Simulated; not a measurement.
# NiI4, a composed functional: a self-consistent calculation at fixed positions

Program: an electronic-structure code (development build), plane waves with its own PAW datasets. The cell is a known structure type with other elements put in, at an estimated volume. It was generated, and needn't be a real material.

## Input

Lengths are in Å, energies in eV and positions fractional. Keys for the starting density, mixing and convergence are left out.

```yaml
crystal:
  lattice:
    - [5.984436, 0.0, 0.0]
    - [0.0, 5.984436, 0.0]
    - [0.0, 0.0, 5.984436]
  atoms:
    - { symbol: Ni, position: [0.0, 0.0, 0.0], spin: 2.0 }
    - { symbol: I, position: [0.25, 0.25, 0.25] }
    - { symbol: I, position: [0.75, 0.75, 0.25] }
    - { symbol: I, position: [0.25, 0.75, 0.75] }
    - { symbol: I, position: [0.75, 0.25, 0.75] }
kpoints:
  mp_grid: { grid: [2, 2, 2], shift: [0, 0, 0] }
magnetization:
  spin_polarized: true
scf:
  occupations: { method: fermi_dirac }
hamiltonian:
  pseudopotentials: { kind: paw }
  xc:
    exchange: pbe
    correlation: pbe
    exx: { coeff: 0.196, omega: 0.228 }
basis:
  ecutwfc: 420
```

## Result

The hybrid ran on the mesh above. Its free energy and density were then corrected to a 3×3×3 mesh, by adding the change that a PBE run showed between the two meshes.

- Free energy: -35903.6984 eV per cell, -7180.7397 eV per atom (its zero depends on the PAW datasets)
- Valence electrons: 86
- k-points at the start of the run: 4
- Spin: collinear
- Total spin moment of the cell: about 3.7 μB

Electrons near each atom are the smooth valence density's integral over a sphere (radii in Å: Ni 1.38, I 1.40). The spheres may overlap, only waves up to 11 Å⁻¹ are summed, and the values aren't ionic charges. The spin moments are the program's own, from other spheres that don't overlap.

| Atom | Electrons | Spin moment, μB |
|---|---|---|
| Ni 1 | 17.19 | 1.59 |
| I 2 | 14.99 | 0.33 |
| I 3 | 14.99 | 0.33 |
| I 4 | 14.99 | 0.33 |
| I 5 | 14.99 | 0.33 |

Long-wave Fourier components of the smooth valence density, as its integral over the cell times exp(-iG·r), in electrons:

| h k l | d, Å | Re | Im |
|---|---|---|---|
| 0 0 1 | 5.984 | 16.5 | 0.00 |
| 0 1 0 | 5.984 | 16.5 | 0.00 |
| 1 0 0 | 5.984 | 16.5 | 0.00 |
| 0 1 1 | 4.232 | 15.1 | 0.00 |
| 0 1 -1 | 4.232 | 15.1 | 0.00 |
| 1 0 1 | 4.232 | 15.1 | 0.00 |
| 1 0 -1 | 4.232 | 15.1 | 0.00 |
| 1 1 0 | 4.232 | 15.1 | 0.00 |
| 1 -1 0 | 4.232 | 15.1 | 0.00 |
| 1 1 1 | 3.455 | 14.3 | 45.0 |
| 1 1 -1 | 3.455 | 14.3 | -45.0 |
| 1 -1 1 | 3.455 | 14.3 | -45.0 |
| 1 -1 -1 | 3.455 | 14.3 | 45.0 |
| 0 0 2 | 2.992 | -26.7 | 0.00 |

This state isn't known to be the ground state.
